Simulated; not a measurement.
# Tl2S4Au2, r2SCAN with spin-orbit coupling: a self-consistent calculation at fixed positions

Program: an electronic-structure code (development build), plane waves with its own PAW datasets. The cell is a known structure type with other elements put in, at an estimated volume. It was generated, and needn't be a real material.

## Input

Lengths are in Å, energies in eV and positions fractional. Keys for the starting density, mixing and convergence are left out.

```yaml
crystal:
  lattice:
    - [0.0, 5.767554, 0.0]
    - [5.767554, 0.0, 0.0]
    - [2.883777, 2.883777, -5.773228]
  atoms:
    - { symbol: Tl, position: [0.5, 0.5, 0.0] }
    - { symbol: Tl, position: [0.25, 0.75, 0.5] }
    - { symbol: S, position: [0.375, 0.315, 0.75] }
    - { symbol: S, position: [0.685, 0.125, 0.25] }
    - { symbol: S, position: [0.875, 0.935, 0.75] }
    - { symbol: S, position: [0.065, 0.625, 0.25] }
    - { symbol: Au, position: [0.0, 0.0, 0.0] }
    - { symbol: Au, position: [0.75, 0.25, 0.5] }
kpoints:
  mp_grid: { grid: [4, 4, 3], shift: [0.0, 0.0, 0.5] }
magnetization:
  noncollinear: true
  spin_orbit: true
scf:
  occupations: { method: fermi_dirac }
hamiltonian:
  pseudopotentials: { kind: paw_fr }
  xc: r2scan
basis:
  ecutwfc: 500
```

## Result

- Free energy: -52750.0115 eV per cell, -6593.7514 eV per atom (its zero depends on the PAW datasets)
- Energy extrapolated to zero smearing: -52749.9520 eV per cell
- Valence electrons: 88
- k-points at the start of the run: 17
- Spin: spinor wavefunctions, with every site's spin moment under 0.01 μB

Electrons near each atom are the smooth valence density's integral over a sphere (radii in Å: Tl 1.40, S 1.32, Au 1.40). The spheres may overlap, only waves up to 11 Å⁻¹ are summed, and the values aren't ionic charges.

| Atom | Electrons |
|---|---|
| Tl 1 | 11.23 |
| Tl 2 | 11.23 |
| S 3 | 5.46 |
| S 4 | 5.46 |
| S 5 | 5.46 |
| S 6 | 5.46 |
| Au 7 | 18.20 |
| Au 8 | 18.20 |

Long-wave Fourier components of the smooth valence density, as its integral over the cell times exp(-iG·r), in electrons:

| h k l | d, Å | Re | Im |
|---|---|---|---|
| 0 1 0 | 5.160 | 8.09 | -8.09 |
| 0 1 1 | 5.160 | 8.09 | 8.09 |
| 1 0 0 | 5.160 | 8.09 | 8.09 |
| 1 0 1 | 5.160 | 8.09 | -8.09 |
| 1 1 0 | 3.331 | 40.7 | 11.4 |
| 1 1 2 | 3.331 | 40.7 | -11.4 |
| 1 -1 1 | 3.331 | 40.7 | 11.4 |
| 1 -1 -1 | 3.331 | 40.7 | -11.4 |
| 0 1 2 | 3.201 | 3.48 | -3.48 |
| 0 1 -1 | 3.201 | 3.48 | 3.48 |
| 1 0 2 | 3.201 | 3.48 | 3.48 |
| 1 0 -1 | 3.201 | 3.48 | -3.48 |
| 0 0 2 | 2.887 | 26.2 | 0.00 |
| 0 2 1 | 2.884 | 27.4 | 0.00 |

This state isn't known to be the ground state.
